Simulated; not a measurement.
# Rh4Eu2, r2SCAN: a self-consistent calculation at fixed positions

Program: an electronic-structure code (development build), plane waves with its own PAW datasets. The cell is disordered. It was generated, and needn't be a real material.

## Input

Lengths are in Å, energies in eV and positions fractional. Keys for the starting density, mixing and convergence are left out.

```yaml
crystal:
  lattice:
    - [4.897189, 0.826137, 0.803842]
    - [0.392512, 4.96113, 0.005]
    - [-0.525885, 0.003568, 4.687614]
  atoms:
    - { symbol: Rh, position: [0.692655, 0.728104, 0.495356] }
    - { symbol: Rh, position: [0.273239, 0.524167, 0.422975] }
    - { symbol: Rh, position: [0.416565, 0.476035, 0.913873] }
    - { symbol: Rh, position: [0.840454, 0.684621, 0.986739] }
    - { symbol: Eu, position: [0.900859, 0.173708, 0.655987] }
    - { symbol: Eu, position: [0.300633, 0.005108, 0.136471] }
kpoints:
  mp_grid: { grid: [4, 4, 4], shift: [0.5, 0.0, 0.0] }
magnetization:
  spin_polarized: false
scf:
  occupations: { method: fermi_dirac }
hamiltonian:
  pseudopotentials: { kind: paw }
  xc: r2scan
basis:
  ecutwfc: 500
```

## Result

- Free energy: -43207.2202 eV per cell, -7201.2034 eV per atom (its zero depends on the PAW datasets)
- Energy extrapolated to zero smearing: -43207.0847 eV per cell
- Valence electrons: 102
- k-points at the start of the run: 32
- Spin: not polarised

Electrons near each atom are the smooth valence density's integral over a sphere (radii in Å: Rh 1.40, Eu 1.40). The spheres may overlap, only waves up to 11 Å⁻¹ are summed, and the values aren't ionic charges.

| Atom | Electrons |
|---|---|
| Rh 1 | 16.50 |
| Rh 2 | 16.45 |
| Rh 3 | 16.54 |
| Rh 4 | 16.43 |
| Eu 5 | 14.91 |
| Eu 6 | 15.01 |

Long-wave Fourier components of the smooth valence density, as its integral over the cell times exp(-iG·r), in electrons:

| h k l | d, Å | Re | Im |
|---|---|---|---|
| 1 0 0 | 4.876 | -5.15 | -0.73 |
| 0 1 0 | 4.830 | -16.3 | 14.9 |
| 0 0 1 | 4.710 | 0.85 | 2.40 |
| 1 1 0 | 3.939 | -3.80 | -0.05 |
| 1 0 1 | 3.482 | -19.9 | 0.01 |
| 0 1 -1 | 3.406 | -7.32 | 5.92 |
| 0 1 1 | 3.339 | 10.1 | -3.81 |
| 1 0 -1 | 3.300 | 11.7 | -11.5 |
| 1 -1 0 | 3.080 | 22.7 | 8.56 |
| 1 1 1 | 3.063 | -5.95 | 12.0 |
| 1 1 -1 | 2.982 | -1.37 | -11.8 |
| 1 -1 1 | 2.634 | -6.89 | -19.8 |
| 1 -1 -1 | 2.525 | 11.9 | -29.5 |
| 2 0 0 | 2.438 | -18.1 | 24.1 |

This state isn't known to be the ground state.
